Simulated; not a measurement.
# Co2O5Y2, a composed functional: a self-consistent calculation at fixed positions

Program: an electronic-structure code (development build), plane waves with its own PAW datasets. The system is an isolated atom, molecule or cluster in a periodic box.

## Input

Lengths are in Å, energies in eV and positions fractional. Keys for the starting density, mixing and convergence are left out.

```yaml
crystal:
  lattice:
    - [14.347492, 0.0, 0.0]
    - [0.0, 13.983709, 0.0]
    - [0.0, 0.0, 15.011011]
  atoms:
    - { symbol: Co, position: [0.441634779, 0.501479876, 0.62460138], spin: 3 }
    - { symbol: O, position: [0.562678652, 0.448296856, 0.660391006] }
    - { symbol: "Y", position: [0.644685331, 0.484745585, 0.527764087] }
    - { symbol: Co, position: [0.487896899, 0.417174116, 0.383436915], spin: 3 }
    - { symbol: O, position: [0.607975562, 0.36455809, 0.419247231] }
    - { symbol: O, position: [0.481226429, 0.48184112, 0.500031565] }
    - { symbol: O, position: [0.355314669, 0.59944535, 0.577224247] }
    - { symbol: "Y", position: [0.43761523, 0.63544191, 0.444435284] }
    - { symbol: O, position: [0.399693258, 0.515456603, 0.339608994] }
kpoints:
  mp_grid: { grid: [1, 1, 1], shift: [0.0, 0.0, 0.0] }
magnetization:
  spin_polarized: true
scf:
  occupations: { method: fermi_dirac }
hamiltonian:
  pseudopotentials: { kind: paw }
  xc: { exchange: { rpw86: 0.65, pbe: 0.35 }, correlation: pbesol }
basis:
  ecutwfc: 420
```

## Result

- Free energy: -20914.6552 eV per cell, -2323.8506 eV per atom (its zero depends on the PAW datasets)
- Energy extrapolated to zero smearing: -20914.5585 eV per cell
- Valence electrons: 86
- k-points at the start of the run: 1
- Spin: collinear
- Total spin moment of the cell: about 6.1 μB

Electrons near each atom are the smooth valence density's integral over a sphere (radii in Å: Co 1.39, O 0.95, Y 1.40). The spheres may overlap, only waves up to 11 Å⁻¹ are summed, and the values aren't ionic charges. The spin moments are the program's own, from other spheres that don't overlap.

| Atom | Electrons | Spin moment, μB |
|---|---|---|
| Co 1 | 16.39 | 2.01 |
| O 2 | 5.47 | 0.19 |
| Y 3 | 8.73 | 0.07 |
| Co 4 | 16.41 | 1.99 |
| O 5 | 5.47 | 0.20 |
| O 6 | 5.60 | 0.05 |
| O 7 | 5.47 | 0.18 |
| Y 8 | 8.73 | 0.06 |
| O 9 | 5.47 | 0.18 |

Long-wave Fourier components of the smooth valence density, as its integral over the cell times exp(-iG·r), in electrons:

| h k l | d, Å | Re | Im |
|---|---|---|---|
| 0 0 1 | 15.011 | -67.1 | -1.18 |
| 1 0 0 | 14.348 | -73.0 | -6.12 |
| 0 1 0 | 13.984 | -74.8 | -4.71 |
| 1 0 1 | 10.372 | 56.3 | 5.39 |
| 1 0 -1 | 10.372 | 56.5 | 1.35 |
| 0 1 1 | 10.232 | 53.0 | 0.81 |
| 0 1 -1 | 10.232 | 62.5 | 3.86 |
| 1 1 0 | 10.014 | 73.3 | 10.7 |
| 1 -1 0 | 10.014 | 54.0 | 0.12 |
| 1 1 1 | 8.331 | -52.3 | -5.04 |
| 1 1 -1 | 8.331 | -61.4 | -6.12 |
| 1 -1 1 | 8.331 | -43.9 | 0.79 |
| 1 -1 -1 | 8.331 | -37.1 | -0.40 |
| 0 0 2 | 7.505 | 24.4 | 2.73 |

A later search on this cell and these settings reached a state 21 meV per atom lower, so the state above isn't the ground state.
